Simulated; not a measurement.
# SnRb2I6, a composed functional: a self-consistent calculation at fixed positions

Program: an electronic-structure code (development build), plane waves with its own PAW datasets. The cell is strained, with displaced atoms. It was generated, and needn't be a real material.

## Input

Lengths are in Å, energies in eV and positions fractional. Keys for the starting density, mixing and convergence are left out.

```yaml
crystal:
  lattice:
    - [-0.010476, 5.802589, 5.861142]
    - [5.792892, -0.000612, 5.851278]
    - [5.776519, 5.776353, 0.015761]
  atoms:
    - { symbol: Sn, position: [0.972115, 0.016181, 0.986561] }
    - { symbol: Rb, position: [0.266189, 0.269609, 0.225303] }
    - { symbol: Rb, position: [0.728038, 0.706626, 0.798417] }
    - { symbol: I, position: [0.757484, 0.213574, 0.260724] }
    - { symbol: I, position: [0.246075, 0.786012, 0.21716] }
    - { symbol: I, position: [0.242854, 0.734278, 0.771386] }
    - { symbol: I, position: [0.767616, 0.188281, 0.79449] }
    - { symbol: I, position: [0.227323, 0.303501, 0.744342] }
    - { symbol: I, position: [0.78751, 0.719102, 0.230326] }
kpoints:
  mp_grid: { grid: [3, 3, 3], shift: [0.5, 0.5, 0.0] }
magnetization:
  spin_polarized: false
scf:
  occupations: { method: fermi_dirac }
  lower_state_search: "off"
hamiltonian:
  pseudopotentials: { kind: paw }
  xc: { exchange: r2scan, correlation: pbesol }
basis:
  ecutwfc: 500
```

## Result

- Free energy: -57851.2597 eV per cell, -6427.9177 eV per atom (its zero depends on the PAW datasets)
- Energy extrapolated to zero smearing: -57851.2593 eV per cell
- Valence electrons: 134
- k-points at the start of the run: 14
- Spin: not polarised

Electrons near each atom are the smooth valence density's integral over a sphere (radii in Å: Sn 1.40, Rb 1.40, I 1.40). The spheres may overlap, only waves up to 11 Å⁻¹ are summed, and the values aren't ionic charges.

| Atom | Electrons |
|---|---|
| Sn 1 | 12.36 |
| Rb 2 | 7.44 |
| Rb 3 | 7.45 |
| I 4 | 15.14 |
| I 5 | 15.11 |
| I 6 | 15.12 |
| I 7 | 15.35 |
| I 8 | 15.10 |
| I 9 | 15.14 |

Long-wave Fourier components of the smooth valence density, as the integral over the cell of the density times exp(-iG·r), in electrons:

| h k l | d, Å | Re | Im |
|---|---|---|---|
| 1 0 0 | 6.726 | 19.3 | 1.50 |
| 0 1 0 | 6.711 | 12.3 | 0.35 |
| 1 1 1 | 6.709 | 11.3 | 2.01 |
| 0 0 1 | 6.685 | 25.0 | 0.42 |
| 1 1 0 | 5.848 | 26.5 | 8.81 |
| 0 1 1 | 5.790 | 25.5 | -0.54 |
| 1 0 1 | 5.790 | 27.7 | 3.94 |
| 2 1 1 | 4.124 | -4.79 | 8.42 |
| 1 2 1 | 4.117 | -3.21 | 0.45 |
| 1 0 -1 | 4.112 | -4.24 | 2.30 |
| 0 1 -1 | 4.106 | -1.51 | 7.46 |
| 1 -1 0 | 4.104 | -4.62 | 9.66 |
| 1 1 2 | 4.085 | -3.95 | 4.64 |
| 2 1 0 | 3.525 | 7.14 | 3.31 |

This state isn't known to be the ground state.
